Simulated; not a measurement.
# Se8Sm6, r2SCAN: a self-consistent calculation at fixed positions

Program: an electronic-structure code (development build), plane waves with its own PAW datasets. The cell is a known structure type with other elements put in, at an estimated volume. It was generated, and needn't be a real material.

## Input

Lengths are in Å, energies in eV and positions fractional. Keys for the starting density, mixing and convergence are left out.

```yaml
crystal:
  lattice:
    - [-4.447893, 4.447893, 4.447893]
    - [4.447893, -4.447893, 4.447893]
    - [4.447893, 4.447893, -4.447893]
  atoms:
    - { symbol: Se, position: [0.166, 0.166, 0.166] }
    - { symbol: Se, position: [0.834, 0.5, 0.0] }
    - { symbol: Se, position: [0.5, 0.0, 0.334] }
    - { symbol: Se, position: [0.0, 0.834, 0.5] }
    - { symbol: Se, position: [0.334, 0.5, 0.0] }
    - { symbol: Se, position: [0.666, 0.666, 0.666] }
    - { symbol: Se, position: [0.0, 0.334, 0.5] }
    - { symbol: Se, position: [0.5, 0.0, 0.834] }
    - { symbol: Sm, position: [0.25, 0.625, 0.375] }
    - { symbol: Sm, position: [0.375, 0.25, 0.625] }
    - { symbol: Sm, position: [0.75, 0.875, 0.125] }
    - { symbol: Sm, position: [0.125, 0.75, 0.875] }
    - { symbol: Sm, position: [0.625, 0.375, 0.25] }
    - { symbol: Sm, position: [0.875, 0.125, 0.75] }
kpoints:
  mp_grid: { grid: [3, 3, 3], shift: [0.5, 0.5, 0.5] }
magnetization:
  spin_polarized: false
scf:
  occupations: { method: fermi_dirac }
  lower_state_search: standard
hamiltonian:
  pseudopotentials: { kind: paw }
  xc: r2scan
basis:
  ecutwfc: 500
```

## Result

- Free energy: -93374.7996 eV per cell, -6669.6285 eV per atom (its zero depends on the PAW datasets)
- Energy extrapolated to zero smearing: -93374.1945 eV per cell
- Valence electrons: 224
- k-points at the start of the run: 14 (the crystal's symmetry wasn't imposed)
- Spin: not polarised

Electrons near each atom are the smooth valence density's integral over a sphere (radii in Å: Se 1.40, Sm 1.40). The spheres may overlap, only waves up to 11 Å⁻¹ are summed, and the values aren't ionic charges.

| Atom | Electrons |
|---|---|
| Se 1 | 15.17 |
| Se 2 | 15.17 |
| Se 3 | 15.17 |
| Se 4 | 15.17 |
| Se 5 | 15.17 |
| Se 6 | 15.17 |
| Se 7 | 15.17 |
| Se 8 | 15.17 |
| Sm 9 | 13.60 |
| Sm 10 | 13.60 |
| Sm 11 | 13.60 |
| Sm 12 | 13.60 |
| Sm 13 | 13.60 |
| Sm 14 | 13.60 |

Long-wave Fourier components of the smooth valence density, as the integral over the cell of the density times exp(-iG·r), in electrons:

| h k l | d, Å | Re | Im |
|---|---|---|---|
| 0 1 1 | 3.632 | -16.2 | 7.36 |
| 0 1 -2 | 3.632 | -16.2 | 7.36 |
| 0 2 -1 | 3.632 | 16.2 | 7.36 |
| 1 0 1 | 3.632 | -16.2 | 7.36 |
| 1 0 -2 | 3.632 | 16.2 | -7.36 |
| 1 1 0 | 3.632 | -16.2 | 7.36 |
| 1 1 -2 | 3.632 | 16.2 | -7.36 |
| 1 -2 0 | 3.632 | -16.2 | 7.36 |
| 1 -2 1 | 3.632 | 16.2 | -7.36 |
| 2 0 -1 | 3.632 | -16.2 | -7.36 |
| 2 -1 0 | 3.632 | 16.2 | 7.36 |
| 2 -1 -1 | 3.632 | 16.2 | 7.36 |
| 0 0 2 | 3.145 | 4.83 | 0.00 |
| 0 2 0 | 3.145 | 4.82 | 0.00 |

This state isn't known to be the ground state. Spin polarisation was switched off, and a magnetic state may lie much lower.
